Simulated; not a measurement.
# Se6H4Sn2, r2SCAN: a self-consistent calculation at fixed positions

Program: an electronic-structure code (development build), plane waves with its own PAW datasets. The cell is a known structure type with other elements put in, then strained and with its atoms displaced. It was generated, and needn't be a real material.

## Input

Lengths are in Å, energies in eV and positions fractional. Keys for the starting density, mixing and convergence are left out.

```yaml
crystal:
  lattice:
    - [0.005971, 3.567745, -0.019858]
    - [10.668173, -1.765935, 0.06865]
    - [0.44424, 0.038944, -6.788602]
  atoms:
    - { symbol: Se, position: [0.108178, 0.178121, 0.980526] }
    - { symbol: Se, position: [0.911007, 0.831687, 0.008091] }
    - { symbol: H, position: [0.513036, 0.012355, 0.75256] }
    - { symbol: H, position: [0.498227, 0.989817, 0.25209] }
    - { symbol: H, position: [0.344395, 0.670961, 0.774248] }
    - { symbol: H, position: [0.660406, 0.321863, 0.215422] }
    - { symbol: Sn, position: [0.131151, 0.296817, 0.718244] }
    - { symbol: Sn, position: [0.861998, 0.699957, 0.284135] }
    - { symbol: Se, position: [0.103306, 0.178962, 0.475039] }
    - { symbol: Se, position: [0.920078, 0.823642, 0.533583] }
    - { symbol: Se, position: [0.719184, 0.426634, 0.700323] }
    - { symbol: Se, position: [0.288494, 0.574738, 0.287641] }
kpoints:
  mp_grid: { grid: [5, 2, 3], shift: [0.5, 0.5, 0.0] }
magnetization:
  spin_polarized: false
scf:
  occupations: { method: fermi_dirac }
  lower_state_search: "off"
hamiltonian:
  pseudopotentials: { kind: paw }
  xc: r2scan
basis:
  ecutwfc: 500
```

## Result

- Free energy: -44991.9264 eV per cell, -3749.3272 eV per atom (its zero depends on the PAW datasets)
- Energy extrapolated to zero smearing: -44991.7727 eV per cell
- Valence electrons: 128
- k-points at the start of the run: 15
- Spin: not polarised

Electrons near each atom are the smooth valence density's integral over a sphere (radii in Å: Se 1.40, H 0.66, Sn 1.40). The spheres may overlap, only waves up to 11 Å⁻¹ are summed, and the values aren't ionic charges.

| Atom | Electrons |
|---|---|
| Se 1 | 15.14 |
| Se 2 | 14.94 |
| H 3 | 0.41 |
| H 4 | 0.41 |
| H 5 | 0.41 |
| H 6 | 0.41 |
| Sn 7 | 13.41 |
| Sn 8 | 13.18 |
| Se 9 | 15.13 |
| Se 10 | 15.02 |
| Se 11 | 15.50 |
| Se 12 | 15.55 |

Long-wave Fourier components of the smooth valence density, as its integral over the cell times exp(-iG·r), in electrons:

| h k l | d, Å | Re | Im |
|---|---|---|---|
| 0 1 0 | 10.652 | -6.58 | -0.56 |
| 0 0 1 | 6.791 | -12.2 | 1.58 |
| 0 1 1 | 5.888 | 39.4 | 1.27 |
| 0 1 -1 | 5.577 | -20.9 | -0.99 |
| 0 2 0 | 5.326 | -34.1 | 0.66 |
| 0 2 1 | 4.318 | -32.1 | -0.94 |
| 0 2 -1 | 4.074 | 31.4 | 1.44 |
| 0 3 0 | 3.551 | -33.9 | 3.33 |
| 1 0 0 | 3.520 | 44.1 | -2.22 |
| 1 -1 0 | 3.517 | 43.0 | -1.63 |
| 0 0 2 | 3.395 | 6.18 | -0.84 |
| 0 1 2 | 3.292 | 39.9 | 0.41 |
| 0 3 1 | 3.227 | 10.4 | 0.41 |
| 1 1 0 | 3.191 | -6.99 | -0.37 |

This state isn't known to be the ground state.
